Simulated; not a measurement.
# Cl8Pa2, a composed functional: a self-consistent calculation at fixed positions

Program: an electronic-structure code (development build), plane waves with its own PAW datasets. The cell matches entry 4031206 of the Crystallography Open Database, at 1.025 times its volume per atom.

## Input

Lengths are in Å, energies in eV and positions fractional. Keys for the starting density, mixing and convergence are left out.

```yaml
crystal:
  lattice:
    - [-4.222603, 4.222603, 3.770955]
    - [4.222603, -4.222603, 3.770955]
    - [4.222603, 4.222603, -3.770955]
  atoms:
    - { symbol: Cl, position: [0.352, 0.795, 0.557] }
    - { symbol: Cl, position: [0.795, 0.738, 0.443] }
    - { symbol: Cl, position: [0.738, 0.795, 0.943] }
    - { symbol: Cl, position: [0.795, 0.352, 0.057] }
    - { symbol: Cl, position: [0.648, 0.205, 0.443] }
    - { symbol: Cl, position: [0.205, 0.648, 0.943] }
    - { symbol: Cl, position: [0.262, 0.205, 0.057] }
    - { symbol: Cl, position: [0.205, 0.262, 0.557] }
    - { symbol: Pa, position: [0.125, 0.875, 0.25] }
    - { symbol: Pa, position: [0.875, 0.125, 0.75] }
kpoints:
  mp_grid: { grid: [2, 2, 2], shift: [0, 0, 0] }
magnetization:
  spin_polarized: false
scf:
  occupations: { method: fermi_dirac, width: 0.0583 }
hamiltonian:
  pseudopotentials: { kind: paw }
  xc:
    exchange: pbe
    correlation: pbe
    exx: { coeff: 0.308, omega: 0.18 }
basis:
  ecutwfc: 420
```

## Result

The hybrid ran on the mesh above. Its free energy and density were then corrected to a 3×3×3 mesh, by adding the change that a PBE run showed between the two meshes.

- Free energy: -35959.0484 eV per cell, -3595.9048 eV per atom (its zero depends on the PAW datasets)
- Valence electrons: 82
- k-points at the start of the run: 4
- Spin: not polarised

Electrons near each atom are the smooth valence density's integral over a sphere (radii in Å: Cl 1.28, Pa 1.40). The spheres may overlap, only waves up to 11 Å⁻¹ are summed, and the values aren't ionic charges.

| Atom | Electrons |
|---|---|
| Cl 1 | 6.27 |
| Cl 2 | 6.27 |
| Cl 3 | 6.27 |
| Cl 4 | 6.27 |
| Cl 5 | 6.27 |
| Cl 6 | 6.27 |
| Cl 7 | 6.27 |
| Cl 8 | 6.27 |
| Pa 9 | 9.48 |
| Pa 10 | 9.48 |

Long-wave Fourier components of the smooth valence density, as its integral over the cell times exp(-iG·r), in electrons:

| h k l | d, Å | Re | Im |
|---|---|---|---|
| 0 1 0 | 5.625 | 11.6 | 0.00 |
| 0 1 -1 | 5.625 | -11.6 | 0.00 |
| 1 0 0 | 5.625 | 11.6 | 0.00 |
| 1 0 -1 | 5.625 | 11.6 | 0.00 |
| 1 -1 1 | 4.223 | -19.1 | 0.00 |
| 1 -1 -1 | 4.223 | 19.1 | 0.00 |
| 0 1 1 | 3.377 | -1.07 | 0.00 |
| 0 1 -2 | 3.377 | 1.07 | 0.00 |
| 1 0 1 | 3.377 | 1.07 | 0.00 |
| 1 0 -2 | 3.377 | 1.07 | 0.00 |
| 1 -2 0 | 3.377 | 1.07 | 0.00 |
| 1 -2 1 | 3.377 | 1.07 | 0.00 |
| 2 -1 0 | 3.377 | 1.07 | 0.00 |
| 2 -1 -1 | 3.377 | -1.07 | 0.00 |

This state isn't known to be the ground state.
